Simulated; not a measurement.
# CaYb2NiO5, PBE: a self-consistent calculation at fixed positions

Program: an electronic-structure code (development build), plane waves with its own PAW datasets. The cell is a known structure type with other elements put in, then strained and with its atoms displaced. It was generated, and needn't be a real material.

## Input

Lengths are in Å, energies in eV and positions fractional. Keys for the starting density, mixing and convergence are left out.

```yaml
crystal:
  lattice:
    - [0.044333, 5.234557, -0.123734]
    - [3.588336, 0.029092, -0.013854]
    - [1.836756, 2.75151, -5.407974]
  atoms:
    - { symbol: Ca, position: [0.492517, 0.518405, 0.999726] }
    - { symbol: Yb, position: [0.183459, 0.692479, 0.604362] }
    - { symbol: Yb, position: [0.790713, 0.271673, 0.40242] }
    - { symbol: Ni, position: [0.989252, 0.013053, 0.004112] }
    - { symbol: O, position: [0.385789, 0.145142, 0.698505] }
    - { symbol: O, position: [0.932037, 0.141701, 0.689617] }
    - { symbol: O, position: [0.61454, 0.843086, 0.290049] }
    - { symbol: O, position: [0.088798, 0.845314, 0.301383] }
    - { symbol: O, position: [0.003358, 0.511923, 0.998082] }
kpoints:
  mp_grid: { grid: [4, 5, 4], shift: [0.0, 0.0, 0.5] }
magnetization:
  spin_polarized: false
scf:
  occupations: { method: fermi_dirac }
  lower_state_search: "off"
hamiltonian:
  pseudopotentials: { kind: paw }
  xc: pbe
basis:
  ecutwfc: 420
```

## Result

- Free energy: -38090.5422 eV per cell, -4232.2825 eV per atom (its zero depends on the PAW datasets)
- Energy extrapolated to zero smearing: -38090.3346 eV per cell
- Valence electrons: 106
- k-points at the start of the run: 40
- Spin: not polarised

Electrons near each atom are the smooth valence density's integral over a sphere (radii in Å: Ca 1.40, Yb 1.40, Ni 1.38, O 0.95). The spheres may overlap, only waves up to 11 Å⁻¹ are summed, and the values aren't ionic charges.

| Atom | Electrons |
|---|---|
| Ca 1 | 8.42 |
| Yb 2 | 22.75 |
| Yb 3 | 22.68 |
| Ni 4 | 18.98 |
| O 5 | 5.77 |
| O 6 | 5.78 |
| O 7 | 5.76 |
| O 8 | 5.74 |
| O 9 | 5.92 |

Long-wave Fourier components of the smooth valence density, as its integral over the cell times exp(-iG·r), in electrons:

| h k l | d, Å | Re | Im |
|---|---|---|---|
| 0 0 1 | 5.335 | -10.9 | 0.14 |
| 1 0 1 | 4.784 | 26.6 | 1.56 |
| 1 0 0 | 4.613 | 28.2 | 1.03 |
| 0 1 1 | 3.408 | 1.33 | -0.92 |
| 0 1 0 | 3.393 | 6.13 | -0.63 |
| 1 0 2 | 3.006 | -14.9 | -0.86 |
| 1 1 1 | 2.981 | -16.6 | -6.13 |
| 1 -1 0 | 2.936 | -16.1 | 3.52 |
| 1 0 -1 | 2.880 | -16.6 | -1.84 |
| 0 0 2 | 2.667 | 17.6 | -1.80 |
| 1 1 2 | 2.639 | 36.5 | 3.23 |
| 2 0 1 | 2.615 | 35.1 | 6.49 |
| 1 -1 1 | 2.594 | 38.3 | 1.36 |
| 1 1 0 | 2.568 | 37.0 | 4.17 |

This state isn't known to be the ground state.
